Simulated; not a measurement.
# InCs2F6, PBE: a self-consistent calculation at fixed positions

Program: an electronic-structure code (development build), plane waves with its own PAW datasets. The cell is a known structure type with other elements put in, at an estimated volume. It was generated, and needn't be a real material.

## Input

Lengths are in Å, energies in eV and positions fractional. Keys for the starting density, mixing and convergence are left out.

```yaml
crystal:
  lattice:
    - [0.0, 4.595487, 4.595487]
    - [4.595487, 0.0, 4.595487]
    - [4.595487, 4.595487, 0.0]
  atoms:
    - { symbol: In, position: [0.0, 0.0, 0.0] }
    - { symbol: Cs, position: [0.25, 0.25, 0.25] }
    - { symbol: Cs, position: [0.75, 0.75, 0.75] }
    - { symbol: F, position: [0.79, 0.21, 0.21] }
    - { symbol: F, position: [0.21, 0.79, 0.21] }
    - { symbol: F, position: [0.21, 0.79, 0.79] }
    - { symbol: F, position: [0.79, 0.21, 0.79] }
    - { symbol: F, position: [0.21, 0.21, 0.79] }
    - { symbol: F, position: [0.79, 0.79, 0.21] }
kpoints:
  mp_grid: { grid: [4, 4, 4], shift: [0.0, 0.0, 0.0] }
magnetization:
  spin_polarized: false
scf:
  occupations: { method: fermi_dirac }
  lower_state_search: "off"
hamiltonian:
  pseudopotentials: { kind: paw }
  xc: pbe
basis:
  ecutwfc: 420
```

## Result

- Free energy: -21792.9770 eV per cell, -2421.4419 eV per atom (its zero depends on the PAW datasets)
- Energy extrapolated to zero smearing: -21792.8593 eV per cell
- Valence electrons: 73
- k-points at the start of the run: 8
- Spin: not polarised

Electrons near each atom are the smooth valence density's integral over a sphere (radii in Å: In 1.40, Cs 1.40, F 0.96). The spheres may overlap, only waves up to 11 Å⁻¹ are summed, and the values aren't ionic charges.

| Atom | Electrons |
|---|---|
| In 1 | 12.69 |
| Cs 2 | 6.69 |
| Cs 3 | 6.69 |
| F 4 | 6.70 |
| F 5 | 6.70 |
| F 6 | 6.70 |
| F 7 | 6.70 |
| F 8 | 6.70 |
| F 9 | 6.70 |

Long-wave Fourier components of the smooth valence density, as its integral over the cell times exp(-iG·r), in electrons:

| h k l | d, Å | Re | Im |
|---|---|---|---|
| 0 0 1 | 5.306 | 20.1 | 0.00 |
| 0 1 0 | 5.306 | 20.1 | 0.00 |
| 1 0 0 | 5.306 | 20.1 | 0.00 |
| 1 1 1 | 5.306 | 20.1 | 0.00 |
| 0 1 1 | 4.596 | 13.3 | 0.00 |
| 1 0 1 | 4.596 | 13.3 | 0.00 |
| 1 1 0 | 4.596 | 13.3 | 0.00 |
| 0 1 -1 | 3.249 | 6.30 | 0.00 |
| 1 0 -1 | 3.249 | 6.30 | 0.00 |
| 1 1 2 | 3.249 | 6.30 | 0.00 |
| 1 2 1 | 3.249 | 6.30 | 0.00 |
| 1 -1 0 | 3.249 | 6.30 | 0.00 |
| 2 1 1 | 3.249 | 6.30 | 0.00 |
| 1 1 -1 | 2.771 | 5.00 | 0.00 |

This state isn't known to be the ground state.
